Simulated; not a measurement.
# Hg2SrMo2Bi4, a composed functional: a self-consistent calculation at fixed positions

Program: an electronic-structure code (development build), plane waves with its own PAW datasets. The cell is a stack of two films. It was generated, and needn't be a real material.

## Input

Lengths are in Å, energies in eV and positions fractional. Keys for the starting density, mixing and convergence are left out.

```yaml
crystal:
  lattice:
    - [5.888239, -0.003004, 0.020593]
    - [-2.237274, -4.65737, -0.010456]
    - [0.027678, 0.004421, 7.963443]
  atoms:
    - { symbol: Hg, position: [0.715694, 0.993578, 0.154859] }
    - { symbol: Hg, position: [0.88134, 0.604231, 0.250556] }
    - { symbol: Sr, position: [0.346354, 0.313597, 0.203327] }
    - { symbol: Mo, position: [0.633827, 0.932089, 0.806144] }
    - { symbol: Mo, position: [0.173154, 0.501331, 0.820298] }
    - { symbol: Bi, position: [0.640169, 0.494544, 0.695215] }
    - { symbol: Bi, position: [0.048784, 0.139485, 0.529663] }
    - { symbol: Bi, position: [0.178812, 0.005384, 0.907262] }
    - { symbol: Bi, position: [0.30374, 0.809545, 0.516952] }
kpoints:
  mp_grid: { grid: [4, 4, 3], shift: [0.0, 0.5, 0.0] }
magnetization:
  spin_polarized: false
scf:
  occupations: { method: fermi_dirac }
  lower_state_search: "off"
hamiltonian:
  pseudopotentials: { kind: paw }
  xc: { exchange: { slater: 0.53, b88: 0.47 }, correlation: vwn5 }
basis:
  ecutwfc: 420
```

## Result

- Free energy: -90012.1727 eV per cell, -10001.3525 eV per atom (its zero depends on the PAW datasets)
- Energy extrapolated to zero smearing: -90012.0579 eV per cell
- Valence electrons: 138
- k-points at the start of the run: 24
- Spin: not polarised

Electrons near each atom are the smooth valence density's integral over a sphere (radii in Å: Hg 1.40, Sr 1.40, Mo 1.40, Bi 1.40). The spheres may overlap, only waves up to 11 Å⁻¹ are summed, and the values aren't ionic charges.

| Atom | Electrons |
|---|---|
| Hg 1 | 18.71 |
| Hg 2 | 18.71 |
| Sr 3 | 8.24 |
| Mo 4 | 12.79 |
| Mo 5 | 12.78 |
| Bi 6 | 13.10 |
| Bi 7 | 13.09 |
| Bi 8 | 13.19 |
| Bi 9 | 13.08 |

Long-wave Fourier components of the smooth valence density, as its integral over the cell times exp(-iG·r), in electrons:

| h k l | d, Å | Re | Im |
|---|---|---|---|
| 0 0 1 | 7.963 | 2.82 | 5.35 |
| 1 0 0 | 5.309 | 7.24 | 4.08 |
| 0 1 0 | 4.659 | 10.9 | 9.86 |
| 1 -1 0 | 4.633 | 3.05 | 5.24 |
| 1 0 1 | 4.429 | 15.0 | -1.62 |
| 1 0 -1 | 4.405 | -22.4 | 18.0 |
| 0 1 -1 | 4.023 | 7.30 | -0.61 |
| 0 1 1 | 4.019 | 9.89 | -2.85 |
| 1 -1 1 | 4.016 | -8.11 | 6.14 |
| 1 -1 -1 | 3.994 | 9.75 | 4.17 |
| 0 0 2 | 3.982 | -23.9 | -6.31 |
| 1 0 2 | 3.194 | 25.7 | -20.4 |
| 1 0 -2 | 3.176 | -14.0 | -36.3 |
| 1 -1 2 | 3.029 | 4.30 | -0.90 |

This state isn't known to be the ground state.
